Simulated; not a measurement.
# Be17O18, r2SCAN: a self-consistent calculation at fixed positions

Program: an electronic-structure code (development build), plane waves with its own PAW datasets. The cell is a crystal's, with a point defect. It was generated, and needn't be a real material.

## Input

Lengths are in Å, energies in eV and positions fractional. Keys for the starting density, mixing and convergence are left out.

```yaml
crystal:
  lattice:
    - [8.13441383, 0.0, 0.0]
    - [-4.06720692, 7.04460902, 0.0]
    - [0.0, 0.0, 4.37902611]
  atoms:
    - { symbol: Be, position: [0.111111111, 0.222222222, 0.0] }
    - { symbol: Be, position: [0.111111111, 0.555555556, 0.0] }
    - { symbol: Be, position: [0.444444444, 0.888888889, 0.0] }
    - { symbol: Be, position: [0.444444444, 0.222222222, 0.0] }
    - { symbol: Be, position: [0.444444444, 0.555555556, 0.0] }
    - { symbol: Be, position: [0.777777778, 0.888888889, 0.0] }
    - { symbol: Be, position: [0.777777778, 0.222222222, 0.0] }
    - { symbol: Be, position: [0.777777778, 0.555555556, 0.0] }
    - { symbol: Be, position: [0.222222222, 0.777777778, 0.5] }
    - { symbol: Be, position: [0.222222222, 0.111111111, 0.5] }
    - { symbol: Be, position: [0.222222222, 0.444444444, 0.5] }
    - { symbol: Be, position: [0.555555556, 0.777777778, 0.5] }
    - { symbol: Be, position: [0.555555556, 0.111111111, 0.5] }
    - { symbol: Be, position: [0.555555556, 0.444444444, 0.5] }
    - { symbol: Be, position: [0.888888889, 0.777777778, 0.5] }
    - { symbol: Be, position: [0.888888889, 0.111111111, 0.5] }
    - { symbol: Be, position: [0.888888889, 0.444444444, 0.5] }
    - { symbol: O, position: [0.111111111, 0.888888889, 0.379], spin: 0.5 }
    - { symbol: O, position: [0.111111111, 0.222222222, 0.379] }
    - { symbol: O, position: [0.111111111, 0.555555556, 0.379] }
    - { symbol: O, position: [0.444444444, 0.888888889, 0.379] }
    - { symbol: O, position: [0.444444444, 0.222222222, 0.379] }
    - { symbol: O, position: [0.444444444, 0.555555556, 0.379] }
    - { symbol: O, position: [0.777777778, 0.888888889, 0.379] }
    - { symbol: O, position: [0.777777778, 0.222222222, 0.379] }
    - { symbol: O, position: [0.777777778, 0.555555556, 0.379] }
    - { symbol: O, position: [0.222222222, 0.777777778, 0.879], spin: 0.5 }
    - { symbol: O, position: [0.222222222, 0.111111111, 0.879], spin: 0.5 }
    - { symbol: O, position: [0.222222222, 0.444444444, 0.879] }
    - { symbol: O, position: [0.555555556, 0.777777778, 0.879] }
    - { symbol: O, position: [0.555555556, 0.111111111, 0.879] }
    - { symbol: O, position: [0.555555556, 0.444444444, 0.879] }
    - { symbol: O, position: [0.888888889, 0.777777778, 0.879], spin: 0.5 }
    - { symbol: O, position: [0.888888889, 0.111111111, 0.879] }
    - { symbol: O, position: [0.888888889, 0.444444444, 0.879] }
kpoints:
  mp_grid: { grid: [3, 3, 4], shift: [0.0, 0.0, 0.0] }
magnetization:
  spin_polarized: true
scf:
  occupations: { method: fermi_dirac, width: 0.0128 }
hamiltonian:
  pseudopotentials: { kind: paw }
  xc: r2scan
basis:
  ecutwfc: 500
```

## Result

- Free energy: -11871.7421 eV per cell, -339.1926 eV per atom (its zero depends on the PAW datasets)
- Energy extrapolated to zero smearing: -11871.7412 eV per cell
- Valence electrons: 142
- k-points at the start of the run: 10
- Spin: collinear
- Total spin moment of the cell: about 2.0 μB

Electrons near each atom are the smooth valence density's integral over a sphere (radii in Å: Be 1.31, O 0.95). The spheres may overlap, only waves up to 11 Å⁻¹ are summed, and the values aren't ionic charges. The spin moments are the program's own, from other spheres that don't overlap.

| Atom | Electrons | Spin moment, μB |
|---|---|---|
| Be 1 | 4.32 | 0.00 |
| Be 2 | 4.32 | 0.00 |
| Be 3 | 4.32 | 0.00 |
| Be 4 | 4.32 | 0.00 |
| Be 5 | 4.33 | 0.00 |
| Be 6 | 4.32 | 0.00 |
| Be 7 | 4.34 | 0.00 |
| Be 8 | 4.32 | 0.00 |
| Be 9 | 4.29 | 0.00 |
| Be 10 | 4.29 | 0.00 |
| Be 11 | 4.34 | 0.00 |
| Be 12 | 4.34 | 0.00 |
| Be 13 | 4.33 | 0.00 |
| Be 14 | 4.34 | 0.00 |
| Be 15 | 4.29 | 0.00 |
| Be 16 | 4.33 | 0.00 |
| Be 17 | 4.33 | 0.00 |
| O 18 | 5.68 | 0.51 |
| O 19 | 5.96 | 0.01 |
| O 20 | 5.96 | 0.01 |
| O 21 | 5.96 | 0.01 |
| O 22 | 5.96 | 0.01 |
| O 23 | 5.97 | 0.00 |
| O 24 | 5.96 | 0.01 |
| O 25 | 5.97 | 0.00 |
| O 26 | 5.96 | 0.01 |
| O 27 | 5.76 | 0.32 |
| O 28 | 5.76 | 0.32 |
| O 29 | 5.95 | 0.04 |
| O 30 | 5.95 | 0.04 |
| O 31 | 5.96 | 0.00 |
| O 32 | 5.95 | 0.04 |
| O 33 | 5.76 | 0.32 |
| O 34 | 5.96 | 0.00 |
| O 35 | 5.96 | 0.00 |

Long-wave Fourier components of the smooth valence density, as its integral over the cell times exp(-iG·r), in electrons:

| h k l | d, Å | Re | Im |
|---|---|---|---|
| 0 1 0 | 7.045 | -1.18 | -1.03 |
| 1 0 0 | 7.045 | -1.18 | 1.03 |
| 1 -1 0 | 7.045 | -0.30 | 1.54 |
| 0 0 1 | 4.379 | -1.00 | -0.02 |
| 1 1 0 | 4.067 | -1.02 | 0.00 |
| 1 -2 0 | 4.067 | 0.51 | 0.89 |
| 2 -1 0 | 4.067 | 0.51 | 0.89 |
| 0 1 1 | 3.719 | -0.55 | -0.45 |
| 0 1 -1 | 3.719 | -0.54 | -0.54 |
| 1 0 1 | 3.719 | -0.54 | 0.54 |
| 1 0 -1 | 3.719 | -0.55 | 0.45 |
| 1 -1 1 | 3.719 | -0.12 | 0.70 |
| 1 -1 -1 | 3.719 | -0.20 | 0.74 |
| 0 2 0 | 3.522 | -0.06 | -0.87 |

This state isn't known to be the ground state.
